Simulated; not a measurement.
# NiAs, r2SCAN +U: a self-consistent calculation at fixed positions

Program: an electronic-structure code (development build), plane waves with its own PAW datasets. The cell is a known structure type with other elements put in, at an estimated volume. It was generated, and needn't be a real material.

## Input

Lengths are in Å, energies in eV and positions fractional. Keys for the starting density, mixing and convergence are left out.

```yaml
crystal:
  lattice:
    - [0.0, 2.54361508, 2.54361508]
    - [2.54361508, 0.0, 2.54361508]
    - [2.54361508, 2.54361508, 0.0]
  symmetry: { detect: false, time_reversal: true }
  atoms:
    - { symbol: Ni, position: [0.0, 0.0, 0.0], spin: 3.0 }
    - { symbol: As, position: [0.5, 0.5, 0.5] }
kpoints:
  mp_grid: { grid: [6, 6, 6], shift: [0.0, 0.0, 0.0] }
magnetization:
  spin_polarized: true
scf:
  occupations: { method: fermi_dirac, width: 0.0211 }
hamiltonian:
  pseudopotentials: { kind: paw }
  xc: r2scan
  hubbard:
    projectors: all-electron-ortho-atomic
    sites: [{ species: Ni, l: d, u_eff: 1.89 }]
basis:
  ecutwfc: 500
```

## Result

- Free energy: -10708.9154 eV per cell, -5354.4577 eV per atom (its zero depends on the PAW datasets)
- Energy extrapolated to zero smearing: -10708.9145 eV per cell
- Valence electrons: 33
- k-points at the start of the run: 112
- Spin: collinear
- Total spin moment of the cell: about 0.8 μB

Electrons near each atom are the smooth valence density's integral over a sphere (radii in Å: Ni 1.38, As 1.40). The spheres may overlap, only waves up to 11 Å⁻¹ are summed, and the values aren't ionic charges. The spin moments are the program's own, from other spheres that don't overlap.

| Atom | Electrons | Spin moment, μB |
|---|---|---|
| Ni 1 | 17.48 | 0.89 |
| As 2 | 14.07 | -0.07 |

Eigenvalues of the Hubbard occupation matrices (spin up; spin down):

- Ni 1 3d: 0.91 0.92 0.98 0.98 0.98; 0.42 0.57 0.98 0.98 0.98

Long-wave Fourier components of the smooth valence density, as the integral over the cell of the density times exp(-iG·r), in electrons:

| h k l | d, Å | Re | Im |
|---|---|---|---|
| 0 0 1 | 2.937 | 3.56 | 0.00 |
| 0 1 0 | 2.937 | 3.56 | 0.00 |
| 1 0 0 | 2.937 | 3.56 | 0.00 |
| 1 1 1 | 2.937 | 3.56 | 0.00 |
| 0 1 1 | 2.544 | 21.3 | 0.00 |
| 1 0 1 | 2.544 | 21.3 | 0.00 |
| 1 1 0 | 2.544 | 21.3 | 0.00 |
| 0 1 -1 | 1.799 | 15.9 | 0.00 |
| 1 0 -1 | 1.799 | 16.0 | 0.00 |
| 1 1 2 | 1.799 | 15.9 | 0.00 |
| 1 2 1 | 1.799 | 16.0 | 0.00 |
| 1 -1 0 | 1.799 | 15.9 | 0.00 |
| 2 1 1 | 1.799 | 15.9 | 0.00 |
| 0 1 2 | 1.534 | 2.86 | 0.00 |

This state isn't known to be the ground state.
